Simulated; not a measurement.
# PtO2Br, PBE: a self-consistent calculation at fixed positions

Program: an electronic-structure code (development build), plane waves with its own PAW datasets. The system is an isolated atom, molecule or cluster in a periodic box.

## Input

Lengths are in Å, energies in eV and positions fractional. Keys for the starting density, mixing and convergence are left out.

```yaml
crystal:
  lattice:
    - [13.281666, 0.0, 0.0]
    - [0.0, 13.281666, 0.0]
    - [0.0, 0.0, 13.281666]
  atoms:
    - { symbol: Pt, position: [0.5, 0.5, 0.5] }
    - { symbol: O, position: [0.632317979, 0.5, 0.5] }
    - { symbol: O, position: [0.433841011, 0.614590731, 0.5] }
    - { symbol: Br, position: [0.404345946, 0.334322319, 0.5] }
kpoints:
  mp_grid: { grid: [1, 1, 1], shift: [0.0, 0.0, 0.0] }
magnetization:
  spin_polarized: false
scf:
  occupations: { method: gaussian, width: 0.0833 }
  lower_state_search: "off"
hamiltonian:
  pseudopotentials: { kind: paw }
  xc: pbe
total_charge: -1
basis:
  ecutwfc: 420
```

## Result

- Free energy: -16439.0423 eV per cell, -4109.7606 eV per atom (its zero depends on the PAW datasets)
- Energy extrapolated to zero smearing: -16439.0263 eV per cell
- Valence electrons: 38
- k-points at the start of the run: 1
- Spin: not polarised

Electrons near each atom are the smooth valence density's integral over a sphere (radii in Å: Pt 1.40, O 0.95, Br 1.40). The spheres may overlap, only waves up to 11 Å⁻¹ are summed, and the values aren't ionic charges.

| Atom | Electrons |
|---|---|
| Pt 1 | 17.65 |
| O 2 | 5.61 |
| O 3 | 5.61 |
| Br 4 | 6.03 |

Long-wave Fourier components of the smooth valence density, as its integral over the cell times exp(-iG·r), in electrons:

| h k l | d, Å | Re | Im |
|---|---|---|---|
| 0 0 1 | 13.282 | -36.8 | 0.00 |
| 0 1 0 | 13.282 | -31.8 | -1.88 |
| 1 0 0 | 13.282 | -33.0 | -1.85 |
| 0 1 1 | 9.392 | 30.8 | 1.66 |
| 0 1 -1 | 9.392 | 30.8 | 1.66 |
| 1 0 1 | 9.392 | 32.0 | 1.69 |
| 1 0 -1 | 9.392 | 32.0 | 1.69 |
| 1 1 0 | 9.392 | 26.3 | 0.23 |
| 1 -1 0 | 9.392 | 29.5 | -1.80 |
| 1 1 1 | 7.668 | -25.6 | -0.04 |
| 1 1 -1 | 7.668 | -25.6 | -0.04 |
| 1 -1 1 | 7.668 | -28.5 | 1.68 |
| 1 -1 -1 | 7.668 | -28.5 | 1.68 |
| 0 0 2 | 6.641 | 33.4 | 0.00 |

This state isn't known to be the ground state.
